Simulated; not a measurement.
# Cd2K2Br2, PBE0: a self-consistent calculation at fixed positions

Program: an electronic-structure code (development build), plane waves with its own PAW datasets. The cell is a known structure type with other elements put in, then strained and with its atoms displaced. It was generated, and needn't be a real material.

## Input

Lengths are in Å, energies in eV and positions fractional. Keys for the starting density, mixing and convergence are left out.

```yaml
crystal:
  lattice:
    - [0.006802, 3.912147, 0.009089]
    - [6.847388, -1.943986, -0.023159]
    - [1.918111, -0.011775, -6.679708]
  atoms:
    - { symbol: Cd, position: [0.352863, 0.736019, 0.853594] }
    - { symbol: Cd, position: [0.605788, 0.273354, 0.156616] }
    - { symbol: K, position: [0.133394, 0.256103, 0.658819] }
    - { symbol: K, position: [0.876435, 0.735499, 0.356537] }
    - { symbol: Br, position: [0.753618, 0.505302, 0.738273] }
    - { symbol: Br, position: [0.218346, 0.504547, 0.238546] }
kpoints:
  mp_grid: { grid: [3, 2, 2], shift: [0, 0, 0] }
magnetization:
  spin_polarized: false
scf:
  occupations: { method: fermi_dirac }
hamiltonian:
  pseudopotentials: { kind: paw }
  xc: pbe0
total_charge: -1
basis:
  ecutwfc: 420
```

## Result

The hybrid ran on the mesh above. Its free energy and density were then corrected to a 5×3×3 mesh, by adding the change that a PBE run showed between the two meshes.

- Free energy: -25155.5315 eV per cell, -4192.5886 eV per atom (its zero depends on the PAW datasets)
- Valence electrons: 73
- k-points at the start of the run: 8
- Spin: not polarised

Electrons near each atom are the smooth valence density's integral over a sphere (radii in Å: Cd 1.40, K 1.40, Br 1.40). The spheres may overlap, only waves up to 11 Å⁻¹ are summed, and the values aren't ionic charges.

| Atom | Electrons |
|---|---|
| Cd 1 | 18.81 |
| Cd 2 | 18.82 |
| K 3 | 7.98 |
| K 4 | 8.02 |
| Br 5 | 6.36 |
| Br 6 | 6.37 |

Long-wave Fourier components of the smooth valence density, as its integral over the cell times exp(-iG·r), in electrons:

| h k l | d, Å | Re | Im |
|---|---|---|---|
| 0 0 1 | 6.674 | 12.2 | -0.22 |
| 0 1 0 | 6.580 | -16.6 | 0.44 |
| 0 1 1 | 5.517 | -18.4 | 1.62 |
| 0 1 -1 | 4.144 | 14.2 | -0.65 |
| 1 0 0 | 3.755 | -12.3 | -2.92 |
| 1 -1 0 | 3.745 | -11.9 | -3.68 |
| 1 -1 -1 | 3.389 | 3.11 | 1.16 |
| 1 0 1 | 3.383 | 0.17 | -0.81 |
| 0 1 2 | 3.380 | -29.2 | 3.94 |
| 0 2 1 | 3.343 | -5.96 | 1.01 |
| 0 0 2 | 3.337 | -19.7 | -0.07 |
| 0 2 0 | 3.290 | -31.7 | 0.65 |
| 1 0 -1 | 3.172 | -31.4 | -4.53 |
| 1 -1 1 | 3.155 | -31.8 | -1.21 |

This state isn't known to be the ground state.
